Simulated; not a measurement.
# NiAl2, PBE: a self-consistent calculation at fixed positions

Program: an electronic-structure code (development build), plane waves with its own PAW datasets. The cell is a known structure type with other elements put in, then strained and with its atoms displaced. It was generated, and needn't be a real material.

## Input

Lengths are in Å, energies in eV and positions fractional. Keys for the starting density, mixing and convergence are left out.

```yaml
crystal:
  lattice:
    - [2.78146, 1.626296, -0.003118]
    - [2.753146, -1.577826, -0.068923]
    - [1.91791, -0.234756, -12.168846]
  atoms:
    - { symbol: Ni, position: [0.024009, 0.972242, 0.992811] }
    - { symbol: Al, position: [0.629177, 0.652667, 0.100256] }
    - { symbol: Al, position: [0.356039, 0.359593, 0.922798] }
kpoints:
  mp_grid: { grid: [6, 7, 2], shift: [0.5, 0.5, 0.0] }
magnetization:
  spin_polarized: false
scf:
  occupations: { method: fermi_dirac }
  lower_state_search: "off"
hamiltonian:
  pseudopotentials: { kind: paw }
  xc: pbe
basis:
  ecutwfc: 420
```

## Result

- Free energy: -6911.9506 eV per cell, -2303.9835 eV per atom (its zero depends on the PAW datasets)
- Energy extrapolated to zero smearing: -6911.9283 eV per cell
- Valence electrons: 24
- k-points at the start of the run: 42
- Spin: not polarised

Electrons near each atom are the smooth valence density's integral over a sphere (radii in Å: Ni 1.38, Al 1.40). The spheres may overlap, only waves up to 11 Å⁻¹ are summed, and the values aren't ionic charges.

| Atom | Electrons |
|---|---|
| Ni 1 | 18.74 |
| Al 2 | 2.37 |
| Al 3 | 3.24 |

Long-wave Fourier components of the smooth valence density, as its integral over the cell times exp(-iG·r), in electrons:

| h k l | d, Å | Re | Im |
|---|---|---|---|
| 0 0 1 | 12.135 | 22.3 | 0.47 |
| 0 0 2 | 6.067 | 18.5 | 1.29 |
| 0 0 3 | 4.045 | 15.1 | 2.16 |
| 0 0 4 | 3.034 | 12.9 | 2.66 |
| 1 0 0 | 2.791 | 12.7 | -2.04 |
| 1 1 1 | 2.763 | 12.8 | 0.95 |
| 1 0 1 | 2.750 | 12.9 | -1.41 |
| 0 1 1 | 2.737 | 12.7 | 2.89 |
| 0 1 0 | 2.733 | 12.6 | 2.31 |
| 1 1 0 | 2.727 | 12.9 | 0.33 |
| 1 0 -1 | 2.690 | 12.3 | -2.61 |
| 1 1 2 | 2.662 | 12.4 | 1.54 |
| 0 1 2 | 2.612 | 12.3 | 3.32 |
| 0 1 -1 | 2.600 | 12.3 | 1.64 |

This state isn't known to be the ground state.
